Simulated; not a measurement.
# K4Ag2W2, PBEsol with spin-orbit coupling: a self-consistent calculation at fixed positions

Program: an electronic-structure code (development build), plane waves with its own PAW datasets. The cell is a known structure type with other elements put in, at an estimated volume. It was generated, and needn't be a real material.

## Input

Lengths are in Å, energies in eV and positions fractional. Keys for the starting density, mixing and convergence are left out.

```yaml
crystal:
  lattice:
    - [5.017255, 3.984008, 0.0]
    - [5.017255, -3.984008, 0.0]
    - [0.0, 0.0, -6.036085]
  atoms:
    - { symbol: K, position: [0.6822, 0.9744, 0.76] }
    - { symbol: K, position: [0.3178, 0.0256, 0.26] }
    - { symbol: K, position: [0.9744, 0.6822, 0.24] }
    - { symbol: K, position: [0.0256, 0.3178, 0.74] }
    - { symbol: Ag, position: [0.5023, 0.5023, 0.0] }
    - { symbol: Ag, position: [0.4977, 0.4977, 0.5] }
    - { symbol: W, position: [0.237, 0.763, 0.75], spin: 1, spin_axis: [0.0, 0.0, -1.0] }
    - { symbol: W, position: [0.763, 0.237, 0.25], spin: -1, spin_axis: [0.0, 0.0, -1.0] }
kpoints:
  mp_grid: { grid: [3, 3, 3], shift: [0.0, 0.0, 0.5] }
magnetization:
  noncollinear: true
  spin_orbit: true
scf:
  occupations: { method: fermi_dirac, width: 0.0466 }
hamiltonian:
  pseudopotentials: { kind: paw_fr }
  xc: pbesol
basis:
  ecutwfc: 420
```

## Result

- Free energy: -41662.6138 eV per cell, -5207.8267 eV per atom (its zero depends on the PAW datasets)
- Energy extrapolated to zero smearing: -41662.5961 eV per cell
- Valence electrons: 102
- k-points at the start of the run: 12
- Spin: spinor wavefunctions
- Total spin moment of the cell: about (0.0, 0.0, 0.0) μB

Electrons near each atom are the smooth valence density's integral over a sphere (radii in Å: K 1.40, Ag 1.40, W 1.40). The spheres may overlap, only waves up to 11 Å⁻¹ are summed, and the values aren't ionic charges. The spin moments are the program's own, under a smooth weight round each atom that overlaps its neighbours', so an atom can show some of a neighbour's spin and they needn't add up to the total.

| Atom | Electrons | Spin moment (x, y, z), μB |
|---|---|---|
| K 1 | 7.88 | 0.00, 0.00, -0.01 |
| K 2 | 7.88 | 0.00, 0.00, 0.01 |
| K 3 | 7.88 | 0.00, 0.00, 0.01 |
| K 4 | 7.88 | 0.00, 0.00, -0.01 |
| Ag 5 | 18.17 | 0.00, 0.00, 0.00 |
| Ag 6 | 18.17 | 0.00, 0.00, 0.00 |
| W 7 | 12.19 | 0.00, 0.00, -2.08 |
| W 8 | 12.19 | 0.00, 0.00, 2.08 |

Long-wave Fourier components of the smooth valence density, as its integral over the cell times exp(-iG·r), in electrons:

| h k l | d, Å | Re | Im |
|---|---|---|---|
| 0 1 0 | 6.240 | -23.7 | 0.00 |
| 1 0 0 | 6.240 | -23.7 | 0.00 |
| 1 1 0 | 5.017 | 39.0 | 0.00 |
| 0 1 1 | 4.338 | -10.2 | 1.32 |
| 0 1 -1 | 4.338 | 10.2 | 1.32 |
| 1 0 1 | 4.338 | 10.2 | 1.32 |
| 1 0 -1 | 4.338 | -10.2 | 1.32 |
| 1 -1 0 | 3.984 | 4.67 | 0.00 |
| 1 1 1 | 3.858 | 0.00 | 0.41 |
| 1 1 -1 | 3.858 | 0.00 | 0.41 |
| 1 -1 1 | 3.325 | -18.5 | 0.00 |
| 1 -1 -1 | 3.325 | 18.5 | 0.00 |
| 0 2 0 | 3.120 | 13.9 | 0.00 |
| 2 0 0 | 3.120 | 13.9 | 0.00 |

A later search on this cell and these settings reached a state 1.6 meV per atom lower, so the state above isn't the ground state.
